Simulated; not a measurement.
# Dy6MgPd, r2SCAN: a self-consistent calculation at fixed positions

Program: an electronic-structure code (development build), plane waves with its own PAW datasets. The cell is disordered. It was generated, and needn't be a real material.

## Input

Lengths are in Å, energies in eV and positions fractional. Keys for the starting density, mixing and convergence are left out.

```yaml
crystal:
  lattice:
    - [5.747466, -0.446662, 0.662905]
    - [0.780374, 5.61355, 0.438756]
    - [-0.010616, 0.238796, 6.147]
  atoms:
    - { symbol: Dy, position: [0.975229, 0.313481, 0.814273] }
    - { symbol: Dy, position: [0.683274, 0.011901, 0.453192] }
    - { symbol: Dy, position: [0.204919, 0.284051, 0.340219] }
    - { symbol: Dy, position: [0.577295, 0.638715, 0.154579] }
    - { symbol: Dy, position: [0.063745, 0.840711, 0.105275] }
    - { symbol: Dy, position: [0.478588, 0.138105, 0.91273] }
    - { symbol: Mg, position: [0.143188, 0.713776, 0.547637] }
    - { symbol: Pd, position: [0.580506, 0.534476, 0.611218] }
kpoints:
  mp_grid: { grid: [3, 3, 3], shift: [0.5, 0.5, 0.5] }
magnetization:
  spin_polarized: false
scf:
  occupations: { method: fermi_dirac }
  lower_state_search: standard
hamiltonian:
  pseudopotentials: { kind: paw }
  xc: r2scan
basis:
  ecutwfc: 500
```

## Result

- Free energy: -72590.9989 eV per cell, -9073.8749 eV per atom (its zero depends on the PAW datasets)
- Energy extrapolated to zero smearing: -72590.1955 eV per cell
- Valence electrons: 148
- k-points at the start of the run: 14
- Spin: not polarised

Electrons near each atom are the smooth valence density's integral over a sphere (radii in Å: Dy 1.40, Mg 1.40, Pd 1.40). The spheres may overlap, only waves up to 11 Å⁻¹ are summed, and the values aren't ionic charges.

| Atom | Electrons |
|---|---|
| Dy 1 | 18.03 |
| Dy 2 | 17.98 |
| Dy 3 | 18.03 |
| Dy 4 | 18.03 |
| Dy 5 | 18.09 |
| Dy 6 | 18.09 |
| Mg 7 | 9.13 |
| Pd 8 | 17.35 |

Long-wave Fourier components of the smooth valence density, as its integral over the cell times exp(-iG·r), in electrons:

| h k l | d, Å | Re | Im |
|---|---|---|---|
| 0 0 1 | 6.079 | -1.60 | -6.85 |
| 1 0 0 | 5.759 | -10.0 | 1.60 |
| 0 1 0 | 5.638 | -1.35 | -7.31 |
| 1 0 1 | 4.412 | -5.06 | -6.24 |
| 0 1 1 | 4.377 | 26.7 | -8.23 |
| 1 1 0 | 4.148 | -3.77 | -0.65 |
| 1 0 -1 | 3.982 | 14.3 | -6.17 |
| 0 1 -1 | 3.926 | -12.2 | 8.57 |
| 1 -1 0 | 3.919 | 12.7 | 3.85 |
| 1 1 1 | 3.701 | 8.80 | -7.31 |
| 1 -1 -1 | 3.302 | -6.65 | 2.57 |
| 1 -1 1 | 3.285 | 0.36 | -45.7 |
| 1 1 -1 | 3.205 | -7.07 | -12.2 |
| 0 0 2 | 3.039 | 8.56 | -0.88 |

This state isn't known to be the ground state.
